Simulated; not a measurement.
# S4Rb2Pd3, r2SCAN: a self-consistent calculation at fixed positions

Program: an electronic-structure code (development build), plane waves with its own PAW datasets. The cell is a known structure type with other elements put in, then strained and with its atoms displaced. It was generated, and needn't be a real material.

## Input

Lengths are in Å, energies in eV and positions fractional. Keys for the starting density, mixing and convergence are left out.

```yaml
crystal:
  lattice:
    - [3.164498, -0.005577, 5.348021]
    - [2.993794, -6.893681, 0.108985]
    - [2.977491, 0.074683, -5.236023]
  atoms:
    - { symbol: S, position: [0.571311, 0.20994, 0.227991] }
    - { symbol: S, position: [0.21252, 0.23014, 0.565586] }
    - { symbol: S, position: [0.406911, 0.791218, 0.77601] }
    - { symbol: S, position: [0.787694, 0.786987, 0.418233] }
    - { symbol: Rb, position: [0.177514, 0.666681, 0.160704] }
    - { symbol: Rb, position: [0.825438, 0.333857, 0.824906] }
    - { symbol: Pd, position: [0.496311, 0.018118, 0.515283] }
    - { symbol: Pd, position: [0.021853, 0.029968, 0.500087] }
    - { symbol: Pd, position: [0.516465, 0.011403, 0.978418] }
kpoints:
  mp_grid: { grid: [4, 3, 4], shift: [0.5, 0.0, 0.0] }
magnetization:
  spin_polarized: false
scf:
  occupations: { method: fermi_dirac }
  lower_state_search: "off"
hamiltonian:
  pseudopotentials: { kind: paw }
  xc: r2scan
basis:
  ecutwfc: 500
```

## Result

- Free energy: -31142.7216 eV per cell, -3460.3024 eV per atom (its zero depends on the PAW datasets)
- Energy extrapolated to zero smearing: -31142.7198 eV per cell
- Valence electrons: 96
- k-points at the start of the run: 24
- Spin: not polarised

Electrons near each atom are the smooth valence density's integral over a sphere (radii in Å: S 1.32, Rb 1.40, Pd 1.40). The spheres may overlap, only waves up to 11 Å⁻¹ are summed, and the values aren't ionic charges.

| Atom | Electrons |
|---|---|
| S 1 | 5.54 |
| S 2 | 5.81 |
| S 3 | 5.60 |
| S 4 | 5.32 |
| Rb 5 | 7.45 |
| Rb 6 | 7.45 |
| Pd 7 | 17.46 |
| Pd 8 | 17.84 |
| Pd 9 | 17.80 |

Long-wave Fourier components of the smooth valence density, as the integral over the cell of the density times exp(-iG·r), in electrons:

| h k l | d, Å | Re | Im |
|---|---|---|---|
| 0 1 0 | 6.926 | 45.9 | -6.16 |
| 1 0 -1 | 5.289 | -13.5 | 6.71 |
| 1 0 0 | 5.047 | -15.3 | -1.44 |
| 1 1 0 | 5.006 | -14.5 | -0.29 |
| 0 0 1 | 4.935 | -15.5 | 3.36 |
| 0 1 1 | 4.847 | -13.7 | 7.32 |
| 1 1 -1 | 4.236 | -20.1 | 8.20 |
| 1 -1 -1 | 4.172 | -22.5 | 5.70 |
| 1 -1 0 | 3.529 | -20.7 | -0.59 |
| 0 1 -1 | 3.509 | -20.1 | 0.84 |
| 1 2 0 | 3.487 | -20.7 | 0.29 |
| 0 2 0 | 3.463 | 20.5 | -8.81 |
| 0 2 1 | 3.415 | -18.3 | 8.01 |
| 1 1 1 | 3.069 | 7.89 | 2.67 |

This state isn't known to be the ground state.
